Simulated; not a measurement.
# Ir6Sn5B2As, r2SCAN: a self-consistent calculation at fixed positions

Program: an electronic-structure code (development build), plane waves with its own PAW datasets. The cell is a crystal's, with a point defect. It was generated, and needn't be a real material.

## Input

Lengths are in Å, energies in eV and positions fractional. Keys for the starting density, mixing and convergence are left out.

```yaml
crystal:
  lattice:
    - [6.694681, -0.129015, -0.009184]
    - [-3.459071, 6.180515, -0.167765]
    - [-0.007793, -0.168885, 5.653443]
  atoms:
    - { symbol: Ir, position: [0.27037, 0.981673, 0.24585] }
    - { symbol: Ir, position: [0.732427, 0.755858, 0.779584] }
    - { symbol: Ir, position: [0.996417, 0.223644, 0.23664] }
    - { symbol: Ir, position: [0.227825, 0.986948, 0.740722] }
    - { symbol: Ir, position: [0.724172, 0.750065, 0.23629] }
    - { symbol: Ir, position: [0.990975, 0.270584, 0.732021] }
    - { symbol: Sn, position: [0.347131, 0.664322, 0.528253] }
    - { symbol: Sn, position: [0.686511, 0.34815, 0.523088] }
    - { symbol: Sn, position: [0.995948, 0.58401, 0.998543] }
    - { symbol: Sn, position: [0.599403, 0.015921, 0.998276] }
    - { symbol: Sn, position: [0.377331, 0.390048, 0.021763] }
    - { symbol: B, position: [0.952286, 0.990258, 0.982022] }
    - { symbol: B, position: [0.986357, 0.963815, 0.485284] }
    - { symbol: As, position: [0.979826, 0.721119, 0.479341] }
kpoints:
  mp_grid: { grid: [3, 3, 3], shift: [0.5, 0.0, 0.5] }
magnetization:
  spin_polarized: false
scf:
  occupations: { method: fermi_dirac }
  lower_state_search: "off"
hamiltonian:
  pseudopotentials: { kind: paw }
  xc: r2scan
basis:
  ecutwfc: 500
```

## Result

- Free energy: -107058.1143 eV per cell, -7647.0082 eV per atom (its zero depends on the PAW datasets)
- Energy extrapolated to zero smearing: -107058.0227 eV per cell
- Valence electrons: 193
- k-points at the start of the run: 14
- Spin: not polarised

Electrons near each atom are the smooth valence density's integral over a sphere (radii in Å: Ir 1.40, Sn 1.40, B 1.15, As 1.40). The spheres may overlap, only waves up to 11 Å⁻¹ are summed, and the values aren't ionic charges.

| Atom | Electrons |
|---|---|
| Ir 1 | 16.24 |
| Ir 2 | 16.55 |
| Ir 3 | 16.28 |
| Ir 4 | 16.37 |
| Ir 5 | 16.49 |
| Ir 6 | 16.11 |
| Sn 7 | 12.25 |
| Sn 8 | 12.35 |
| Sn 9 | 12.33 |
| Sn 10 | 12.52 |
| Sn 11 | 12.39 |
| B 12 | 3.49 |
| B 13 | 3.71 |
| As 14 | 15.85 |

Long-wave Fourier components of the smooth valence density, as its integral over the cell times exp(-iG·r), in electrons:

| h k l | d, Å | Re | Im |
|---|---|---|---|
| 0 1 0 | 6.105 | 12.3 | 14.7 |
| 1 -1 0 | 5.963 | 10.1 | -6.99 |
| 1 0 0 | 5.777 | 25.6 | 3.87 |
| 0 0 1 | 5.646 | 1.80 | 0.45 |
| 0 1 -1 | 4.271 | 5.89 | -7.18 |
| 1 -1 1 | 4.151 | 5.13 | 9.63 |
| 1 0 -1 | 4.103 | -7.18 | -1.15 |
| 1 -1 -1 | 4.051 | 7.52 | 16.4 |
| 0 1 1 | 4.030 | 7.59 | -14.2 |
| 1 0 1 | 3.976 | -9.39 | 2.68 |
| 1 -2 0 | 3.537 | -23.1 | -25.9 |
| 1 1 0 | 3.421 | -14.9 | -18.8 |
| 2 -1 0 | 3.346 | -17.3 | 11.9 |
| 1 -2 1 | 3.064 | -8.59 | 20.9 |

This state isn't known to be the ground state.
